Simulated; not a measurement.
# GaMn3N, revPBE with spin-orbit coupling: a self-consistent calculation at fixed positions

Program: an electronic-structure code (development build), plane waves with its own PAW datasets. The cell is strained, with displaced atoms. It was generated, and needn't be a real material.

## Input

Lengths are in Å, energies in eV and positions fractional. Keys for the starting density, mixing and convergence are left out.

```yaml
crystal:
  lattice:
    - [4.012776, 0.009641, 0.002473]
    - [0.009641, 4.018305, -0.005239]
    - [0.002473, -0.005239, 4.0305]
  atoms:
    - { symbol: Ga, position: [0.919912, 0.958772, 0.007533] }
    - { symbol: Mn, position: [0.030199, 0.539284, 0.456671], spin: 4.5, spin_axis: [0.00061, -0.0013, 1.0] }
    - { symbol: Mn, position: [0.527467, 0.980754, 0.499463], spin: -4.5, spin_axis: [0.00061, -0.0013, 1.0] }
    - { symbol: Mn, position: [0.464643, 0.51305, 0.997631], spin: 4.5, spin_axis: [0.00061, -0.0013, 1.0] }
    - { symbol: "N", position: [0.450998, 0.47736, 0.470116] }
kpoints:
  mp_grid: { grid: [5, 5, 5], shift: [0.0, 0.5, 0.5] }
magnetization:
  noncollinear: true
  spin_orbit: true
scf:
  occupations: { method: cold, width: 0.0158 }
hamiltonian:
  pseudopotentials: { kind: paw_fr }
  xc: revpbe
basis:
  ecutwfc: 420
```

## Result

- Free energy: -15879.3949 eV per cell, -3175.8790 eV per atom (its zero depends on the PAW datasets)
- Energy extrapolated to zero smearing: -15879.3949 eV per cell
- Valence electrons: 63
- k-points at the start of the run: 125
- Spin: spinor wavefunctions
- Total spin moment of the cell: about (0.0, 0.4, 0.7) μB

Electrons near each atom are the smooth valence density's integral over a sphere (radii in Å: Ga 1.40, Mn 1.40, N 1.02). The spheres may overlap, only waves up to 11 Å⁻¹ are summed, and the values aren't ionic charges. The spin moments are the program's own, under a smooth weight round each atom that overlaps its neighbours', so an atom can show some of a neighbour's spin and they needn't add up to the total.

| Atom | Electrons | Spin moment (x, y, z), μB |
|---|---|---|
| Ga 1 | 12.12 | 0.00, 0.00, -0.01 |
| Mn 2 | 15.12 | 2.31, -0.80, 0.16 |
| Mn 3 | 14.68 | -0.26, 1.63, 2.10 |
| Mn 4 | 14.73 | -2.09, -0.42, -1.57 |
| N 5 | 5.19 | 0.10, -0.02, 0.03 |

Long-wave Fourier components of the smooth valence density, as the integral over the cell of the density times exp(-iG·r), in electrons:

| h k l | d, Å | Re | Im |
|---|---|---|---|
| 0 0 1 | 4.030 | -5.07 | -4.36 |
| 0 1 0 | 4.018 | -5.55 | 7.53 |
| 1 0 0 | 4.013 | -6.39 | 0.95 |
| 0 1 -1 | 2.849 | 0.30 | -2.71 |
| 1 1 0 | 2.846 | 0.04 | 13.8 |
| 1 0 1 | 2.845 | 0.82 | 0.56 |
| 0 1 1 | 2.842 | 1.68 | 2.61 |
| 1 0 -1 | 2.842 | 1.76 | 5.68 |
| 1 -1 0 | 2.833 | 1.64 | 8.04 |
| 1 1 -1 | 2.326 | 26.4 | -0.14 |
| 1 1 1 | 2.324 | 29.4 | 2.94 |
| 1 -1 1 | 2.321 | 29.6 | 3.59 |
| 1 -1 -1 | 2.315 | 29.5 | 0.36 |
| 0 0 2 | 2.015 | 30.4 | 4.28 |

This state isn't known to be the ground state.
